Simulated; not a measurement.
# BeB2Ni3, a composed functional: a self-consistent calculation at fixed positions

Program: an electronic-structure code (development build), plane waves with its own PAW datasets. The cell is a known structure type with other elements put in, then strained and with its atoms displaced. It was generated, and needn't be a real material.

## Input

Lengths are in Å, energies in eV and positions fractional. Keys for the starting density, mixing and convergence are left out.

```yaml
crystal:
  lattice:
    - [2.282529, 3.944646, -0.017979]
    - [-2.29674, 3.952851, -0.017293]
    - [-0.000414, -0.012301, 2.782663]
  atoms:
    - { symbol: Be, position: [0.002168, 0.998355, 0.980491] }
    - { symbol: B, position: [0.324832, 0.339281, 0.00487] }
    - { symbol: B, position: [0.67446, 0.66702, 0.035685] }
    - { symbol: Ni, position: [0.484991, 0.499369, 0.522746] }
    - { symbol: Ni, position: [0.50557, 0.996607, 0.478523] }
    - { symbol: Ni, position: [0.005731, 0.496139, 0.521437] }
kpoints:
  mp_grid: { grid: [5, 5, 6], shift: [0.5, 0.0, 0.0] }
magnetization:
  spin_polarized: false
scf:
  occupations: { method: fermi_dirac, width: 0.016 }
  lower_state_search: "off"
hamiltonian:
  pseudopotentials: { kind: paw }
  xc: { exchange: { rpbe: 0.23, slater: 0.77 }, correlation: lyp }
basis:
  ecutwfc: 420
```

## Result

- Free energy: -17682.7976 eV per cell, -2947.1329 eV per atom (its zero depends on the PAW datasets)
- Energy extrapolated to zero smearing: -17682.7961 eV per cell
- Valence electrons: 62
- k-points at the start of the run: 76
- Spin: not polarised

Electrons near each atom are the smooth valence density's integral over a sphere (radii in Å: Be 1.31, B 1.15, Ni 1.38). The spheres may overlap, only waves up to 11 Å⁻¹ are summed, and the values aren't ionic charges.

| Atom | Electrons |
|---|---|
| Be 1 | 1.57 |
| B 2 | 3.77 |
| B 3 | 3.60 |
| Ni 4 | 19.06 |
| Ni 5 | 19.05 |
| Ni 6 | 19.19 |

Long-wave Fourier components of the smooth valence density, as its integral over the cell times exp(-iG·r), in electrons:

| h k l | d, Å | Re | Im |
|---|---|---|---|
| 0 1 0 | 3.968 | -16.3 | -0.06 |
| 1 0 0 | 3.955 | -16.0 | -1.48 |
| 1 1 0 | 3.949 | -16.4 | 1.93 |
| 0 0 1 | 2.783 | -36.2 | 1.59 |
| 1 -1 0 | 2.290 | -9.90 | 2.45 |
| 1 2 0 | 2.286 | -9.81 | -1.22 |
| 1 1 -1 | 2.284 | 11.1 | -3.20 |
| 0 1 -1 | 2.283 | 10.5 | 4.74 |
| 1 0 -1 | 2.281 | 10.3 | -0.56 |
| 2 1 0 | 2.279 | -9.65 | -2.27 |
| 0 1 1 | 2.274 | 10.9 | -4.58 |
| 1 0 1 | 2.271 | 11.2 | 2.67 |
| 1 1 1 | 2.265 | 10.4 | 0.43 |
| 0 2 0 | 1.984 | 30.5 | 1.09 |

This state isn't known to be the ground state.
